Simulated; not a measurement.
# SnHgK2Se4, r2SCAN: a self-consistent calculation at fixed positions

Program: an electronic-structure code (development build), plane waves with its own PAW datasets. The cell is strained, with displaced atoms. It was generated, and needn't be a real material.

## Input

Lengths are in Å, energies in eV and positions fractional. Keys for the starting density, mixing and convergence are left out.

```yaml
crystal:
  lattice:
    - [-3.832695, 3.904869, 3.560522]
    - [3.859519, -3.835139, 3.51071]
    - [3.937451, 3.939894, -3.47957]
  atoms:
    - { symbol: Sn, position: [0.520676, 0.515447, 0.017453] }
    - { symbol: Hg, position: [0.979809, 0.007541, 0.975102] }
    - { symbol: K, position: [0.525546, 0.989702, 0.522173] }
    - { symbol: K, position: [0.987729, 0.476863, 0.508408] }
    - { symbol: Se, position: [0.588784, 0.562, 0.662196] }
    - { symbol: Se, position: [0.444442, 0.05887, 0.985164] }
    - { symbol: Se, position: [0.914304, 0.95001, 0.371553] }
    - { symbol: Se, position: [0.072549, 0.414549, 0.011941] }
kpoints:
  mp_grid: { grid: [4, 4, 3], shift: [0.5, 0.0, 0.5] }
magnetization:
  spin_polarized: false
scf:
  occupations: { method: fermi_dirac }
  lower_state_search: "off"
hamiltonian:
  pseudopotentials: { kind: paw }
  xc: r2scan
basis:
  ecutwfc: 500
```

## Result

- Free energy: -44869.9128 eV per cell, -5608.7391 eV per atom (its zero depends on the PAW datasets)
- Energy extrapolated to zero smearing: -44869.9124 eV per cell
- Valence electrons: 116
- k-points at the start of the run: 24
- Spin: not polarised

Electrons near each atom are the smooth valence density's integral over a sphere (radii in Å: Sn 1.40, Hg 1.40, K 1.40, Se 1.40). The spheres may overlap, only waves up to 11 Å⁻¹ are summed, and the values aren't ionic charges.

| Atom | Electrons |
|---|---|
| Sn 1 | 12.13 |
| Hg 2 | 18.67 |
| K 3 | 7.88 |
| K 4 | 7.85 |
| Se 5 | 15.08 |
| Se 6 | 14.97 |
| Se 7 | 15.01 |
| Se 8 | 15.13 |

Long-wave Fourier components of the smooth valence density, as its integral over the cell times exp(-iG·r), in electrons:

| h k l | d, Å | Re | Im |
|---|---|---|---|
| 0 0 1 | 5.603 | 24.9 | 4.89 |
| 1 -1 0 | 5.456 | 23.3 | 7.94 |
| 1 0 0 | 5.304 | 5.22 | 8.95 |
| 0 1 0 | 5.256 | 7.25 | -2.87 |
| 1 0 -1 | 5.218 | 4.14 | -0.15 |
| 0 1 -1 | 5.199 | 5.35 | -3.04 |
| 1 -1 1 | 3.921 | 9.70 | 3.25 |
| 1 -1 -1 | 3.897 | 0.11 | 0.46 |
| 1 1 -1 | 3.535 | -13.7 | -2.26 |
| 1 0 1 | 3.193 | 1.01 | -29.1 |
| 0 1 1 | 3.177 | 2.35 | -25.6 |
| 0 1 -2 | 3.139 | 8.36 | -40.2 |
| 1 0 -2 | 3.137 | 8.29 | -29.1 |
| 2 -1 0 | 3.130 | 7.41 | 39.3 |

This state isn't known to be the ground state.
